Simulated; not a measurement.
# CeCuGa3, r2SCAN: a self-consistent calculation at fixed positions

Program: an electronic-structure code (development build), plane waves with its own PAW datasets. The cell is strained, with displaced atoms. It was generated, and needn't be a real material.

## Input

Lengths are in Å, energies in eV and positions fractional. Keys for the starting density, mixing and convergence are left out.

```yaml
crystal:
  lattice:
    - [0.024757, 4.261732, -0.05848]
    - [4.186998, 0.024757, 0.055644]
    - [2.037532, 2.215074, -5.508431]
  atoms:
    - { symbol: Ce, position: [0.069209, 0.122194, 0.733163] }
    - { symbol: Cu, position: [0.505971, 0.519112, 0.983532] }
    - { symbol: Ga, position: [0.876476, 0.406308, 0.21906] }
    - { symbol: Ga, position: [0.397767, 0.862514, 0.22249] }
    - { symbol: Ga, position: [0.747337, 0.72653, 0.488911] }
kpoints:
  mp_grid: { grid: [5, 5, 3], shift: [0.0, 0.0, 0.0] }
magnetization:
  spin_polarized: false
scf:
  occupations: { method: fermi_dirac }
  lower_state_search: standard
hamiltonian:
  pseudopotentials: { kind: paw }
  xc: r2scan
basis:
  ecutwfc: 500
```

## Result

- Free energy: -24593.7392 eV per cell, -4918.7478 eV per atom (its zero depends on the PAW datasets)
- Energy extrapolated to zero smearing: -24593.6175 eV per cell
- Valence electrons: 70
- k-points at the start of the run: 38
- Spin: not polarised

Electrons near each atom are the smooth valence density's integral over a sphere (radii in Å: Ce 1.40, Cu 1.40, Ga 1.40). The spheres may overlap, only waves up to 11 Å⁻¹ are summed, and the values aren't ionic charges.

| Atom | Electrons |
|---|---|
| Ce 1 | 9.20 |
| Cu 2 | 18.72 |
| Ga 3 | 12.18 |
| Ga 4 | 12.19 |
| Ga 5 | 12.24 |

Long-wave Fourier components of the smooth valence density, as its integral over the cell times exp(-iG·r), in electrons:

| h k l | d, Å | Re | Im |
|---|---|---|---|
| 0 0 1 | 5.504 | 9.18 | -12.9 |
| 1 0 1 | 4.010 | -12.2 | -3.88 |
| 0 1 0 | 3.947 | -14.8 | 9.78 |
| 1 0 0 | 3.938 | -11.3 | 9.32 |
| 0 1 1 | 3.879 | -8.35 | -2.67 |
| 1 1 1 | 3.004 | 9.18 | 2.49 |
| 1 -1 0 | 2.968 | 9.78 | 1.76 |
| 1 0 2 | 2.818 | -17.9 | 6.48 |
| 0 1 -1 | 2.795 | -18.3 | -9.49 |
| 0 0 2 | 2.752 | 2.47 | -2.95 |
| 1 0 -1 | 2.744 | -17.1 | -10.5 |
| 0 1 2 | 2.724 | -17.7 | 8.15 |
| 1 -1 1 | 2.654 | 0.76 | 22.6 |
| 1 1 2 | 2.638 | -0.19 | 17.5 |

This state isn't known to be the ground state.
